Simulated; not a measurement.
# Hg6Ca2, r2SCAN: a self-consistent calculation at fixed positions

Program: an electronic-structure code (development build), plane waves with its own PAW datasets. The cell is a known structure type with other elements put in, at an estimated volume. It was generated, and needn't be a real material.

## Input

Lengths are in Å, energies in eV and positions fractional. Keys for the starting density, mixing and convergence are left out.

```yaml
crystal:
  lattice:
    - [3.603992, 5.558456, 0.0]
    - [3.603992, -5.558456, 0.0]
    - [0.0, 0.0, -4.949604]
  atoms:
    - { symbol: Hg, position: [0.8249, 0.1751, 0.75] }
    - { symbol: Hg, position: [0.1751, 0.8249, 0.25] }
    - { symbol: Ca, position: [0.3679, 0.6321, 0.75] }
    - { symbol: Ca, position: [0.6321, 0.3679, 0.25] }
    - { symbol: Hg, position: [0.3079, 0.1179, 0.75] }
    - { symbol: Hg, position: [0.6921, 0.8821, 0.25] }
    - { symbol: Hg, position: [0.1179, 0.3079, 0.25] }
    - { symbol: Hg, position: [0.8821, 0.6921, 0.75] }
kpoints:
  mp_grid: { grid: [3, 3, 4], shift: [0.5, 0.5, 0.0] }
magnetization:
  spin_polarized: false
scf:
  occupations: { method: fermi_dirac, width: 0.0277 }
  lower_state_search: "off"
hamiltonian:
  pseudopotentials: { kind: paw }
  xc: r2scan
basis:
  ecutwfc: 500
```

## Result

- Free energy: -86613.5682 eV per cell, -10826.6960 eV per atom (its zero depends on the PAW datasets)
- Energy extrapolated to zero smearing: -86613.5657 eV per cell
- Valence electrons: 140
- k-points at the start of the run: 12
- Spin: not polarised

Electrons near each atom are the smooth valence density's integral over a sphere (radii in Å: Hg 1.40, Ca 1.40). The spheres may overlap, only waves up to 11 Å⁻¹ are summed, and the values aren't ionic charges.

| Atom | Electrons |
|---|---|
| Hg 1 | 18.61 |
| Hg 2 | 18.61 |
| Ca 3 | 8.36 |
| Ca 4 | 8.36 |
| Hg 5 | 18.62 |
| Hg 6 | 18.62 |
| Hg 7 | 18.62 |
| Hg 8 | 18.62 |

Long-wave Fourier components of the smooth valence density, as its integral over the cell times exp(-iG·r), in electrons:

| h k l | d, Å | Re | Im |
|---|---|---|---|
| 0 1 0 | 6.048 | 18.3 | 0.00 |
| 1 0 0 | 6.048 | 18.3 | 0.00 |
| 1 -1 0 | 5.559 | 3.64 | 0.00 |
| 0 1 1 | 3.830 | 9.01 | 0.00 |
| 0 1 -1 | 3.830 | -9.01 | 0.00 |
| 1 0 1 | 3.830 | -9.01 | 0.00 |
| 1 0 -1 | 3.830 | 9.01 | 0.00 |
| 1 -1 1 | 3.696 | 17.7 | 0.00 |
| 1 -1 -1 | 3.696 | -17.7 | 0.00 |
| 1 1 0 | 3.604 | -9.99 | 0.00 |
| 1 -2 0 | 3.296 | -19.9 | 0.00 |
| 2 -1 0 | 3.296 | -19.9 | 0.00 |
| 0 2 0 | 3.024 | -32.5 | 0.00 |
| 2 0 0 | 3.024 | -32.5 | 0.00 |

This state isn't known to be the ground state.
